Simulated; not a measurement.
# SrGe2Cd2, PBE: a self-consistent calculation at fixed positions

Program: an electronic-structure code (development build), plane waves with its own PAW datasets. The cell is strained, with displaced atoms. It was generated, and needn't be a real material.

## Input

Lengths are in Å, energies in eV and positions fractional. Keys for the starting density, mixing and convergence are left out.

```yaml
crystal:
  lattice:
    - [0.082503, 4.755531, -0.113482]
    - [4.689544, 0.082503, 0.066905]
    - [2.300705, 2.563732, -5.863819]
  atoms:
    - { symbol: Sr, position: [0.017242, 0.029465, 0.008478] }
    - { symbol: Ge, position: [0.391782, 0.405928, 0.219636] }
    - { symbol: Ge, position: [0.591324, 0.616021, 0.801049] }
    - { symbol: Cd, position: [0.75327, 0.250206, 0.50581] }
    - { symbol: Cd, position: [0.247114, 0.761362, 0.472647] }
kpoints:
  mp_grid: { grid: [4, 4, 3], shift: [0.5, 0.0, 0.5] }
magnetization:
  spin_polarized: false
scf:
  occupations: { method: methfessel_paxton, width: 0.0179 }
  lower_state_search: "off"
hamiltonian:
  pseudopotentials: { kind: paw }
  xc: pbe
basis:
  ecutwfc: 420
```

## Result

- Free energy: -28644.4204 eV per cell, -5728.8841 eV per atom (its zero depends on the PAW datasets)
- Energy extrapolated to zero smearing: -28644.4204 eV per cell
- Valence electrons: 78
- k-points at the start of the run: 24
- Spin: not polarised

Electrons near each atom are the smooth valence density's integral over a sphere (radii in Å: Sr 1.40, Ge 1.40, Cd 1.40). The spheres may overlap, only waves up to 11 Å⁻¹ are summed, and the values aren't ionic charges.

| Atom | Electrons |
|---|---|
| Sr 1 | 7.97 |
| Ge 2 | 12.93 |
| Ge 3 | 12.86 |
| Cd 4 | 18.68 |
| Cd 5 | 18.72 |

Long-wave Fourier components of the smooth valence density, as its integral over the cell times exp(-iG·r), in electrons:

| h k l | d, Å | Re | Im |
|---|---|---|---|
| 0 0 1 | 5.833 | -21.2 | -3.18 |
| 1 0 1 | 4.476 | -15.5 | -1.14 |
| 0 1 0 | 4.394 | -10.7 | 0.01 |
| 1 0 0 | 4.325 | -11.6 | -1.69 |
| 0 1 1 | 4.304 | -9.58 | 0.97 |
| 1 1 1 | 3.397 | -3.44 | -4.33 |
| 1 -1 0 | 3.277 | -3.34 | 1.85 |
| 1 0 2 | 3.084 | 19.0 | -0.82 |
| 0 1 -1 | 3.038 | 8.61 | -0.25 |
| 1 1 2 | 2.953 | 34.4 | 0.17 |
| 0 1 2 | 2.949 | 7.07 | -3.23 |
| 1 0 -1 | 2.938 | 13.6 | 0.40 |
| 1 -1 1 | 2.927 | 34.6 | 3.02 |
| 1 1 0 | 2.919 | 36.0 | -2.35 |

This state isn't known to be the ground state.
